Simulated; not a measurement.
# CdO2, a composed functional: a self-consistent calculation at fixed positions

Program: an electronic-structure code (development build), plane waves with its own PAW datasets. The cell is a known structure type with other elements put in, at an estimated volume. It was generated, and needn't be a real material.

## Input

Lengths are in Å, energies in eV and positions fractional. Keys for the starting density, mixing and convergence are left out.

```yaml
crystal:
  lattice:
    - [0.0, 2.547013, 2.547013]
    - [2.547013, 0.0, 2.547013]
    - [2.547013, 2.547013, 0.0]
  atoms:
    - { symbol: Cd, position: [0.0, 0.0, 0.0] }
    - { symbol: O, position: [0.25, 0.25, 0.25] }
    - { symbol: O, position: [0.75, 0.75, 0.75] }
kpoints:
  mp_grid: { grid: [6, 6, 6], shift: [0.0, 0.0, 0.0] }
magnetization:
  spin_polarized: false
scf:
  occupations: { method: fermi_dirac }
  lower_state_search: "off"
hamiltonian:
  pseudopotentials: { kind: paw }
  xc: { exchange: { pbe: 0.67, rpbe: 0.33 }, correlation: lyp }
basis:
  ecutwfc: 420
```

## Result

- Free energy: -9386.0057 eV per cell, -3128.6686 eV per atom (its zero depends on the PAW datasets)
- Energy extrapolated to zero smearing: -9385.9228 eV per cell
- Valence electrons: 32
- k-points at the start of the run: 16
- Spin: not polarised

Electrons near each atom are the smooth valence density's integral over a sphere (radii in Å: Cd 1.40, O 0.95). The spheres may overlap, only waves up to 11 Å⁻¹ are summed, and the values aren't ionic charges.

| Atom | Electrons |
|---|---|
| Cd 1 | 19.03 |
| O 2 | 5.52 |
| O 3 | 5.52 |

Long-wave Fourier components of the smooth valence density, as its integral over the cell times exp(-iG·r), in electrons:

| h k l | d, Å | Re | Im |
|---|---|---|---|
| 0 1 0 | 2.941 | 13.3 | 0.00 |
| 1 0 0 | 2.941 | 13.3 | 0.00 |
| 0 0 1 | 2.941 | 13.3 | 0.00 |
| 1 1 1 | 2.941 | 13.3 | 0.00 |
| 0 1 1 | 2.547 | 4.08 | 0.00 |
| 1 0 1 | 2.547 | 4.08 | 0.00 |
| 1 1 0 | 2.547 | 4.08 | 0.00 |
| 1 -1 0 | 1.801 | 13.2 | 0.00 |
| 0 1 -1 | 1.801 | 13.2 | 0.00 |
| 1 0 -1 | 1.801 | 13.2 | 0.00 |
| 1 2 1 | 1.801 | 13.2 | 0.00 |
| 2 1 1 | 1.801 | 13.2 | 0.00 |
| 1 1 2 | 1.801 | 13.2 | 0.00 |
| 0 2 1 | 1.536 | 6.17 | 0.00 |

This state isn't known to be the ground state.
